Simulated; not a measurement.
# P8Li4Cd2, r2SCAN: a self-consistent calculation at fixed positions

Program: an electronic-structure code (development build), plane waves with its own PAW datasets. The cell is a known structure type with other elements put in, at an estimated volume. It was generated, and needn't be a real material.

## Input

Lengths are in Å, energies in eV and positions fractional. Keys for the starting density, mixing and convergence are left out.

```yaml
crystal:
  lattice:
    - [0.0, 4.843512, 4.843512]
    - [4.843512, 0.0, 4.843512]
    - [4.843512, 4.843512, 0.0]
  atoms:
    - { symbol: P, position: [0.25286, 0.25286, 0.25286] }
    - { symbol: P, position: [0.25858, 0.74714, 0.74714] }
    - { symbol: P, position: [0.25286, 0.25286, 0.74142] }
    - { symbol: P, position: [0.74714, 0.25858, 0.74714] }
    - { symbol: P, position: [0.74142, 0.25286, 0.25286] }
    - { symbol: P, position: [0.74714, 0.74714, 0.74714] }
    - { symbol: P, position: [0.25286, 0.74142, 0.25286] }
    - { symbol: P, position: [0.74714, 0.74714, 0.25858] }
    - { symbol: Li, position: [0.5, 0.5, 0.5] }
    - { symbol: Li, position: [0.0, 0.5, 0.5] }
    - { symbol: Li, position: [0.5, 0.5, 0.0] }
    - { symbol: Li, position: [0.5, 0.0, 0.5] }
    - { symbol: Cd, position: [0.125, 0.125, 0.125] }
    - { symbol: Cd, position: [0.875, 0.875, 0.875] }
kpoints:
  mp_grid: { grid: [3, 3, 3], shift: [0.0, 0.0, 0.0] }
magnetization:
  spin_polarized: false
scf:
  occupations: { method: fermi_dirac }
  lower_state_search: "off"
hamiltonian:
  pseudopotentials: { kind: paw }
  xc: r2scan
basis:
  ecutwfc: 500
```

## Result

- Free energy: -23416.1039 eV per cell, -1672.5788 eV per atom (its zero depends on the PAW datasets)
- Energy extrapolated to zero smearing: -23415.9724 eV per cell
- Valence electrons: 92
- k-points at the start of the run: 4
- Spin: not polarised

Electrons near each atom are the smooth valence density's integral over a sphere (radii in Å: P 1.39, Li 1.40, Cd 1.40). The spheres may overlap, only waves up to 11 Å⁻¹ are summed, and the values aren't ionic charges.

| Atom | Electrons |
|---|---|
| P 1 | 4.49 |
| P 2 | 4.49 |
| P 3 | 4.49 |
| P 4 | 4.49 |
| P 5 | 4.49 |
| P 6 | 4.49 |
| P 7 | 4.49 |
| P 8 | 4.49 |
| Li 9 | 3.42 |
| Li 10 | 3.42 |
| Li 11 | 3.42 |
| Li 12 | 3.42 |
| Cd 13 | 19.91 |
| Cd 14 | 19.91 |

Long-wave Fourier components of the smooth valence density, as its integral over the cell times exp(-iG·r), in electrons:

| h k l | d, Å | Re | Im |
|---|---|---|---|
| 0 0 1 | 5.593 | 18.9 | 0.00 |
| 0 1 0 | 5.593 | 18.9 | 0.00 |
| 1 0 0 | 5.593 | 18.9 | 0.00 |
| 1 1 1 | 5.593 | -18.9 | 0.00 |
| 0 1 -1 | 3.425 | 29.1 | 0.00 |
| 1 0 -1 | 3.425 | 29.1 | 0.00 |
| 1 1 2 | 3.425 | -29.1 | 0.00 |
| 1 2 1 | 3.425 | -29.1 | 0.00 |
| 1 -1 0 | 3.425 | 29.1 | 0.00 |
| 2 1 1 | 3.425 | -29.1 | 0.00 |
| 0 1 2 | 2.921 | -22.2 | 0.00 |
| 0 2 1 | 2.921 | -22.2 | 0.00 |
| 1 0 2 | 2.921 | -22.2 | 0.00 |
| 1 2 2 | 2.921 | -22.2 | 0.00 |

This state isn't known to be the ground state.
